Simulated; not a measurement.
# S8Sm5La, PBE: a self-consistent calculation at fixed positions

Program: an electronic-structure code (development build), plane waves with its own PAW datasets. The cell is a crystal's, with a point defect. It was generated, and needn't be a real material.

## Input

Lengths are in Å, energies in eV and positions fractional. Keys for the starting density, mixing and convergence are left out.

```yaml
crystal:
  lattice:
    - [-4.198642, 4.243841, 4.21518]
    - [4.200169, -4.214889, 4.187754]
    - [4.147255, 4.163502, -4.186227]
  atoms:
    - { symbol: S, position: [0.144104, 0.140965, 0.149393] }
    - { symbol: S, position: [0.857398, 0.506297, 0.000725] }
    - { symbol: S, position: [0.496798, 0.996568, 0.362818] }
    - { symbol: S, position: [0.002778, 0.86141, 0.496205] }
    - { symbol: S, position: [0.352974, 0.503475, 0.002352] }
    - { symbol: S, position: [0.644748, 0.64478, 0.638447] }
    - { symbol: S, position: [0.995493, 0.361095, 0.498715] }
    - { symbol: S, position: [0.501683, 0.996981, 0.856518] }
    - { symbol: Sm, position: [0.249156, 0.623025, 0.372189] }
    - { symbol: Sm, position: [0.380948, 0.246223, 0.621377] }
    - { symbol: La, position: [0.740231, 0.876854, 0.117406] }
    - { symbol: Sm, position: [0.129782, 0.74721, 0.88148] }
    - { symbol: Sm, position: [0.622139, 0.380327, 0.255152] }
    - { symbol: Sm, position: [0.862826, 0.115825, 0.749457] }
kpoints:
  mp_grid: { grid: [3, 3, 3], shift: [0.5, 0.5, 0.5] }
magnetization:
  spin_polarized: false
scf:
  occupations: { method: fermi_dirac }
  lower_state_search: "off"
hamiltonian:
  pseudopotentials: { kind: paw }
  xc: pbe
basis:
  ecutwfc: 420
```

## Result

- Free energy: -54696.3663 eV per cell, -3906.8833 eV per atom (its zero depends on the PAW datasets)
- Energy extrapolated to zero smearing: -54694.3942 eV per cell
- Valence electrons: 139
- k-points at the start of the run: 14
- Spin: not polarised

Electrons near each atom are the smooth valence density's integral over a sphere (radii in Å: S 1.32, Sm 1.40, La 1.40). The spheres may overlap, only waves up to 11 Å⁻¹ are summed, and the values aren't ionic charges.

| Atom | Electrons |
|---|---|
| S 1 | 5.44 |
| S 2 | 5.43 |
| S 3 | 5.47 |
| S 4 | 5.42 |
| S 5 | 5.44 |
| S 6 | 5.46 |
| S 7 | 5.42 |
| S 8 | 5.47 |
| Sm 9 | 13.73 |
| Sm 10 | 13.73 |
| La 11 | 8.30 |
| Sm 12 | 13.73 |
| Sm 13 | 13.72 |
| Sm 14 | 13.72 |

Long-wave Fourier components of the smooth valence density, as its integral over the cell times exp(-iG·r), in electrons:

| h k l | d, Å | Re | Im |
|---|---|---|---|
| 1 0 0 | 5.964 | -1.83 | -4.54 |
| 1 -1 0 | 5.960 | -4.75 | -3.24 |
| 0 1 0 | 5.923 | -3.22 | -2.30 |
| 0 1 -1 | 5.923 | 0.12 | -4.86 |
| 1 0 -1 | 5.921 | 6.10 | -3.36 |
| 0 0 1 | 5.887 | -3.88 | 2.75 |
| 1 -1 1 | 4.203 | -5.73 | 0.27 |
| 1 1 -1 | 4.201 | 6.40 | 0.76 |
| 1 -1 -1 | 4.173 | -0.26 | -2.30 |
| 2 -1 0 | 3.450 | -9.58 | 18.6 |
| 2 0 -1 | 3.441 | 13.9 | -16.6 |
| 1 -2 1 | 3.434 | -14.9 | -15.0 |
| 2 -1 -1 | 3.433 | -6.59 | 20.2 |
| 1 1 0 | 3.428 | 14.7 | 18.7 |

This state isn't known to be the ground state.
